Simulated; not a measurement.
# Rb4Cu4S16, a composed functional: a self-consistent calculation at fixed positions

Program: an electronic-structure code (development build), plane waves with its own PAW datasets. The cell is a slab in vacuum. It was generated, and needn't be a real material.

## Input

Lengths are in Å, energies in eV and positions fractional. Keys for the starting density, mixing and convergence are left out.

```yaml
crystal:
  lattice:
    - [5.408875, 0.0, 0.0]
    - [-1.120389, -9.032188, 0.0]
    - [0.0, 0.0, 29.32347639]
  atoms:
    - { symbol: Rb, position: [0.906573, 0.187714, 0.35071138] }
    - { symbol: Rb, position: [0.365608, 0.930105, 0.57337026] }
    - { symbol: Rb, position: [0.277042, 0.73865, 0.28987013] }
    - { symbol: Rb, position: [0.751782, 0.478642, 0.50356455] }
    - { symbol: Cu, position: [0.593822, 0.828256, 0.4311464] }
    - { symbol: Cu, position: [0.08016, 0.607212, 0.65306425] }
    - { symbol: Cu, position: [0.077027, 0.8284, 0.42843313] }
    - { symbol: Cu, position: [0.567611, 0.583733, 0.64253822] }
    - { symbol: S, position: [0.294863, 0.648749, 0.44794328] }
    - { symbol: S, position: [0.785505, 0.407136, 0.66307713] }
    - { symbol: S, position: [0.315921, 0.037543, 0.40636463] }
    - { symbol: S, position: [0.887504, 0.785584, 0.63414101] }
    - { symbol: S, position: [0.85764, 0.89382, 0.48747509] }
    - { symbol: S, position: [0.348287, 0.670343, 0.71012987] }
    - { symbol: S, position: [0.807982, 0.76401, 0.37398651] }
    - { symbol: S, position: [0.346998, 0.524247, 0.5857759] }
    - { symbol: S, position: [0.342559, 0.165494, 0.46680585] }
    - { symbol: S, position: [0.773336, 0.885478, 0.68512759] }
    - { symbol: S, position: [0.326548, 0.505204, 0.387425] }
    - { symbol: S, position: [0.833216, 0.269034, 0.60476389] }
    - { symbol: S, position: [0.939398, 0.112447, 0.48214527] }
    - { symbol: S, position: [0.427947, 0.85615, 0.70043996] }
    - { symbol: S, position: [0.710273, 0.543502, 0.37451605] }
    - { symbol: S, position: [0.205767, 0.307944, 0.59516005] }
kpoints:
  mp_grid: { grid: [4, 2, 1], shift: [0.0, 0.0, 0.0] }
magnetization:
  spin_polarized: false
scf:
  occupations: { method: fermi_dirac }
  lower_state_search: "off"
hamiltonian:
  pseudopotentials: { kind: paw }
  xc: { exchange: { pbe: 0.15, rpw86: 0.85 }, correlation: pbe }
efield:
  axis: 3
  dipole_correction: true
  amplitude: -0.239
basis:
  ecutwfc: 420
```

## Result

- Free energy: -54420.9235 eV per cell, -2267.5385 eV per atom (its zero depends on the PAW datasets)
- Energy extrapolated to zero smearing: -54420.7866 eV per cell
- Valence electrons: 208
- k-points at the start of the run: 6
- Spin: not polarised

Electrons near each atom are the smooth valence density's integral over a sphere (radii in Å: Rb 1.40, Cu 1.40, S 1.32). The spheres may overlap, only waves up to 11 Å⁻¹ are summed, and the values aren't ionic charges.

| Atom | Electrons |
|---|---|
| Rb 1 | 7.43 |
| Rb 2 | 7.42 |
| Rb 3 | 7.42 |
| Rb 4 | 7.44 |
| Cu 5 | 18.98 |
| Cu 6 | 18.94 |
| Cu 7 | 19.15 |
| Cu 8 | 19.03 |
| S 9 | 5.46 |
| S 10 | 5.44 |
| S 11 | 5.44 |
| S 12 | 5.85 |
| S 13 | 5.66 |
| S 14 | 6.05 |
| S 15 | 5.71 |
| S 16 | 5.63 |
| S 17 | 5.35 |
| S 18 | 6.00 |
| S 19 | 5.39 |
| S 20 | 5.48 |
| S 21 | 5.50 |
| S 22 | 6.33 |
| S 23 | 5.58 |
| S 24 | 5.61 |

Long-wave Fourier components of the smooth valence density, as its integral over the cell times exp(-iG·r), in electrons:

| h k l | d, Å | Re | Im |
|---|---|---|---|
| 0 0 1 | 29.323 | -150 | 19.3 |
| 0 0 2 | 14.662 | 30.5 | -8.38 |
| 0 0 3 | 9.774 | 49.9 | -30.0 |
| 0 1 0 | 9.032 | -14.5 | 66.5 |
| 0 1 1 | 8.632 | -1.80 | -72.0 |
| 0 1 -1 | 8.632 | 9.02 | -12.9 |
| 0 1 2 | 7.690 | 14.8 | 38.5 |
| 0 1 -2 | 7.690 | 25.1 | -43.3 |
| 0 0 4 | 7.331 | -53.5 | 63.5 |
| 0 1 3 | 6.634 | -6.03 | -5.40 |
| 0 1 -3 | 6.634 | -65.2 | 52.4 |
| 0 0 5 | 5.865 | 20.3 | -64.3 |
| 0 1 4 | 5.692 | -20.9 | -10.0 |
| 0 1 -4 | 5.692 | 77.1 | -19.9 |

This state isn't known to be the ground state.
